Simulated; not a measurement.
# SrIr3, a composed functional: a self-consistent calculation at fixed positions

Program: an electronic-structure code (development build), plane waves with its own PAW datasets. The cell is a known structure type with other elements put in, at an estimated volume. It was generated, and needn't be a real material.

## Input

Lengths are in Å, energies in eV and positions fractional. Keys for the starting density, mixing and convergence are left out.

```yaml
crystal:
  lattice:
    - [0.0, 0.0, 5.150111]
    - [2.947174, 0.0, 0.0]
    - [1.473587, 4.793927, -2.575056]
  atoms:
    - { symbol: Sr, position: [0.981, 0.0, 0.0] }
    - { symbol: Ir, position: [0.5, 0.5, 0.0] }
    - { symbol: Ir, position: [0.062, 0.2455, 0.509] }
    - { symbol: Ir, position: [0.553, 0.7545, 0.491] }
kpoints:
  mp_grid: { grid: [4, 6, 4], shift: [0.0, 0.0, 0.5] }
magnetization:
  spin_polarized: false
scf:
  occupations: { method: fermi_dirac }
  lower_state_search: "off"
hamiltonian:
  pseudopotentials: { kind: paw }
  xc:
    exchange: { pbe: { weight: 1.0, kappa: 1.021, mu: 0.1481 } }
    correlation: pbesol
basis:
  ecutwfc: 420
```

## Result

- Free energy: -39032.2080 eV per cell, -9758.0520 eV per atom (its zero depends on the PAW datasets)
- Energy extrapolated to zero smearing: -39032.1489 eV per cell
- Valence electrons: 61
- k-points at the start of the run: 32
- Spin: not polarised

Electrons near each atom are the smooth valence density's integral over a sphere (radii in Å: Sr 1.40, Ir 1.40). The spheres may overlap, only waves up to 11 Å⁻¹ are summed, and the values aren't ionic charges.

| Atom | Electrons |
|---|---|
| Sr 1 | 8.47 |
| Ir 2 | 15.80 |
| Ir 3 | 15.74 |
| Ir 4 | 15.74 |

Long-wave Fourier components of the smooth valence density, as its integral over the cell times exp(-iG·r), in electrons:

| h k l | d, Å | Re | Im |
|---|---|---|---|
| 0 0 1 | 4.794 | -6.45 | 0.00 |
| 1 0 -1 | 4.537 | -6.74 | 0.14 |
| 1 0 0 | 4.537 | -6.74 | 0.14 |
| 0 1 0 | 2.817 | -4.42 | 0.00 |
| 0 1 1 | 2.817 | -4.42 | 0.00 |
| 1 0 -2 | 2.716 | -4.51 | 1.92 |
| 1 0 1 | 2.716 | -4.51 | 1.92 |
| 2 0 -1 | 2.575 | -0.68 | 11.9 |
| 1 1 0 | 2.558 | 6.13 | -15.1 |
| 1 -1 -1 | 2.558 | 6.13 | -15.1 |
| 0 0 2 | 2.397 | 25.9 | 0.00 |
| 2 0 -2 | 2.268 | 20.3 | -8.53 |
| 2 0 0 | 2.268 | 20.3 | -8.53 |
| 1 1 1 | 2.257 | 14.8 | 13.3 |

This state isn't known to be the ground state.
